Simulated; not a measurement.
# Ba3Cd2Sb3, PBE0: a self-consistent calculation at fixed positions

Program: an electronic-structure code (development build), plane waves with its own PAW datasets. The cell is a crystal's, with a point defect. It was generated, and needn't be a real material.

## Input

Lengths are in Å, energies in eV and positions fractional. Keys for the starting density, mixing and convergence are left out.

```yaml
crystal:
  lattice:
    - [0.025504, 4.848131, 0.018048]
    - [8.851222, -2.377341, -0.040686]
    - [2.912754, -0.011155, -7.247479]
  atoms:
    - { symbol: Ba, position: [0.12751, 0.281941, 0.412187] }
    - { symbol: Ba, position: [0.808455, 0.696005, 0.633951] }
    - { symbol: Ba, position: [0.001263, 0.98459, 0.012462] }
    - { symbol: Cd, position: [0.321947, 0.672515, 0.97844] }
    - { symbol: Cd, position: [0.661642, 0.362033, 0.010245] }
    - { symbol: Sb, position: [0.209367, 0.386445, 0.821275] }
    - { symbol: Sb, position: [0.501342, 0.010222, 0.653958] }
    - { symbol: Sb, position: [0.512785, 0.993237, 0.302544] }
kpoints:
  mp_grid: { grid: [2, 1, 2], shift: [0, 0, 0] }
magnetization:
  spin_polarized: false
scf:
  occupations: { method: fermi_dirac }
hamiltonian:
  pseudopotentials: { kind: paw }
  xc: pbe0
basis:
  ecutwfc: 420
```

## Result

The hybrid ran on the mesh above. Its free energy and density were then corrected to a 4×3×3 mesh, by adding the change that a PBE run showed between the two meshes.

- Free energy: -53844.0455 eV per cell, -6730.5057 eV per atom (its zero depends on the PAW datasets)
- Valence electrons: 115
- k-points at the start of the run: 4
- Spin: not polarised

Electrons near each atom are the smooth valence density's integral over a sphere (radii in Å: Ba 1.40, Cd 1.40, Sb 1.40). The spheres may overlap, only waves up to 11 Å⁻¹ are summed, and the values aren't ionic charges.

| Atom | Electrons |
|---|---|
| Ba 1 | 7.33 |
| Ba 2 | 7.35 |
| Ba 3 | 7.37 |
| Cd 4 | 18.67 |
| Cd 5 | 18.73 |
| Sb 6 | 13.22 |
| Sb 7 | 13.17 |
| Sb 8 | 13.17 |

Long-wave Fourier components of the smooth valence density, as its integral over the cell times exp(-iG·r), in electrons:

| h k l | d, Å | Re | Im |
|---|---|---|---|
| 0 1 0 | 8.212 | 0.18 | -6.57 |
| 0 0 1 | 7.237 | 26.5 | 13.0 |
| 0 1 1 | 6.858 | -29.3 | -11.9 |
| 1 0 0 | 4.665 | -24.2 | -10.1 |
| 1 -1 0 | 4.634 | -19.2 | 9.54 |
| 0 1 -1 | 4.633 | -22.9 | 11.9 |
| 0 2 1 | 4.340 | -9.69 | 7.55 |
| 1 -1 -1 | 4.120 | 2.88 | -6.10 |
| 1 0 1 | 4.112 | 4.31 | -3.19 |
| 0 2 0 | 4.106 | 8.32 | 12.6 |
| 0 1 2 | 3.896 | -11.2 | -6.82 |
| 1 0 -1 | 3.754 | -10.8 | -7.87 |
| 1 -1 1 | 3.716 | -7.33 | 5.30 |
| 1 1 0 | 3.652 | -2.77 | 3.31 |

This state isn't known to be the ground state.
